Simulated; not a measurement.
# AgC, PBE: a self-consistent calculation at fixed positions

Program: an electronic-structure code (development build), plane waves with its own PAW datasets. The cell is a known structure type with other elements put in, at an estimated volume. It was generated, and needn't be a real material.

## Input

Lengths are in Å, energies in eV and positions fractional. Keys for the starting density, mixing and convergence are left out.

```yaml
crystal:
  lattice:
    - [0.0, 2.184056, 2.184056]
    - [2.184056, 0.0, 2.184056]
    - [2.184056, 2.184056, 0.0]
  atoms:
    - { symbol: Ag, position: [0.0, 0.0, 0.0] }
    - { symbol: C, position: [0.5, 0.5, 0.5] }
kpoints:
  mp_grid: { grid: [7, 7, 7], shift: [0.0, 0.0, 0.0] }
magnetization:
  spin_polarized: false
scf:
  occupations: { method: gaussian, width: 0.1152 }
  lower_state_search: "off"
hamiltonian:
  pseudopotentials: { kind: paw }
  xc: pbe
basis:
  ecutwfc: 420
```

## Result

- Free energy: -7836.6283 eV per cell, -3918.3142 eV per atom (its zero depends on the PAW datasets)
- Energy extrapolated to zero smearing: -7836.6231 eV per cell
- Valence electrons: 23
- k-points at the start of the run: 20
- Spin: not polarised

Electrons near each atom are the smooth valence density's integral over a sphere (radii in Å: Ag 1.40, C 1.06). The spheres may overlap, only waves up to 11 Å⁻¹ are summed, and the values aren't ionic charges.

| Atom | Electrons |
|---|---|
| Ag 1 | 18.64 |
| C 2 | 3.73 |

Long-wave Fourier components of the smooth valence density, as its integral over the cell times exp(-iG·r), in electrons:

| h k l | d, Å | Re | Im |
|---|---|---|---|
| 0 0 1 | 2.522 | 9.01 | 0.00 |
| 0 1 0 | 2.522 | 9.01 | 0.00 |
| 1 0 0 | 2.522 | 9.01 | 0.00 |
| 1 1 1 | 2.522 | 9.01 | 0.00 |
| 0 1 1 | 2.184 | 10.7 | 0.00 |
| 1 0 1 | 2.184 | 10.7 | 0.00 |
| 1 1 0 | 2.184 | 10.7 | 0.00 |
| 0 1 -1 | 1.544 | 5.83 | 0.00 |
| 1 0 -1 | 1.544 | 5.83 | 0.00 |
| 1 1 2 | 1.544 | 5.83 | 0.00 |
| 1 2 1 | 1.544 | 5.83 | 0.00 |
| 1 -1 0 | 1.544 | 5.83 | 0.00 |
| 2 1 1 | 1.544 | 5.83 | 0.00 |
| 0 1 2 | 1.317 | 3.40 | 0.00 |

This state isn't known to be the ground state.
